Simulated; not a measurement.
# Te6As4, PBE: a self-consistent calculation at fixed positions

Program: an electronic-structure code (development build), plane waves with its own PAW datasets. The cell is strained, with displaced atoms. It was generated, and needn't be a real material.

## Input

Lengths are in Å, energies in eV and positions fractional. Keys for the starting density, mixing and convergence are left out.

```yaml
crystal:
  lattice:
    - [0.066083, 3.932318, 0.095019]
    - [7.037466, -1.847891, -0.026976]
    - [0.82044, -0.219093, -9.493228]
  atoms:
    - { symbol: Te, position: [0.394091, 0.737852, 0.953313] }
    - { symbol: Te, position: [0.614461, 0.252513, 0.035254] }
    - { symbol: Te, position: [0.788556, 0.565389, 0.666738] }
    - { symbol: Te, position: [0.231634, 0.430607, 0.334614] }
    - { symbol: As, position: [0.617185, 0.242174, 0.545052] }
    - { symbol: As, position: [0.377297, 0.774709, 0.445407] }
    - { symbol: Te, position: [0.038388, 0.060413, 0.715585] }
    - { symbol: Te, position: [0.953269, 0.923769, 0.290601] }
    - { symbol: As, position: [0.197079, 0.38345, 0.855549] }
    - { symbol: As, position: [0.789339, 0.587179, 0.159043] }
kpoints:
  mp_grid: { grid: [5, 3, 2], shift: [0.0, 0.0, 0.5] }
magnetization:
  spin_polarized: false
scf:
  occupations: { method: gaussian, width: 0.2643 }
  lower_state_search: "off"
hamiltonian:
  pseudopotentials: { kind: paw }
  xc: pbe
basis:
  ecutwfc: 420
```

## Result

- Free energy: -61303.1042 eV per cell, -6130.3104 eV per atom (its zero depends on the PAW datasets)
- Energy extrapolated to zero smearing: -61303.0747 eV per cell
- Valence electrons: 156
- k-points at the start of the run: 15
- Spin: not polarised

Electrons near each atom are the smooth valence density's integral over a sphere (radii in Å: Te 1.40, As 1.40). The spheres may overlap, only waves up to 11 Å⁻¹ are summed, and the values aren't ionic charges.

| Atom | Electrons |
|---|---|
| Te 1 | 14.06 |
| Te 2 | 14.12 |
| Te 3 | 14.09 |
| Te 4 | 14.12 |
| As 5 | 13.89 |
| As 6 | 13.94 |
| Te 7 | 14.06 |
| Te 8 | 14.14 |
| As 9 | 14.02 |
| As 10 | 13.98 |

Long-wave Fourier components of the smooth valence density, as its integral over the cell times exp(-iG·r), in electrons:

| h k l | d, Å | Re | Im |
|---|---|---|---|
| 0 0 1 | 9.487 | -3.71 | -0.29 |
| 0 1 0 | 7.042 | -20.5 | -1.21 |
| 0 1 1 | 5.898 | 6.06 | -0.43 |
| 0 1 -1 | 5.439 | -24.0 | -3.26 |
| 0 0 2 | 4.744 | -0.89 | 4.44 |
| 0 1 2 | 4.098 | -9.02 | -1.47 |
| 1 0 0 | 3.820 | -1.80 | 0.76 |
| 0 1 -2 | 3.789 | 6.70 | -4.51 |
| 1 -1 0 | 3.747 | 4.55 | -1.72 |
| 1 0 -1 | 3.574 | -7.09 | -1.65 |
| 1 -1 -1 | 3.570 | 2.53 | 2.61 |
| 0 2 0 | 3.521 | -8.41 | 3.83 |
| 1 0 1 | 3.514 | -0.14 | 1.64 |
| 1 -1 1 | 3.406 | -2.02 | 2.63 |

This state isn't known to be the ground state.
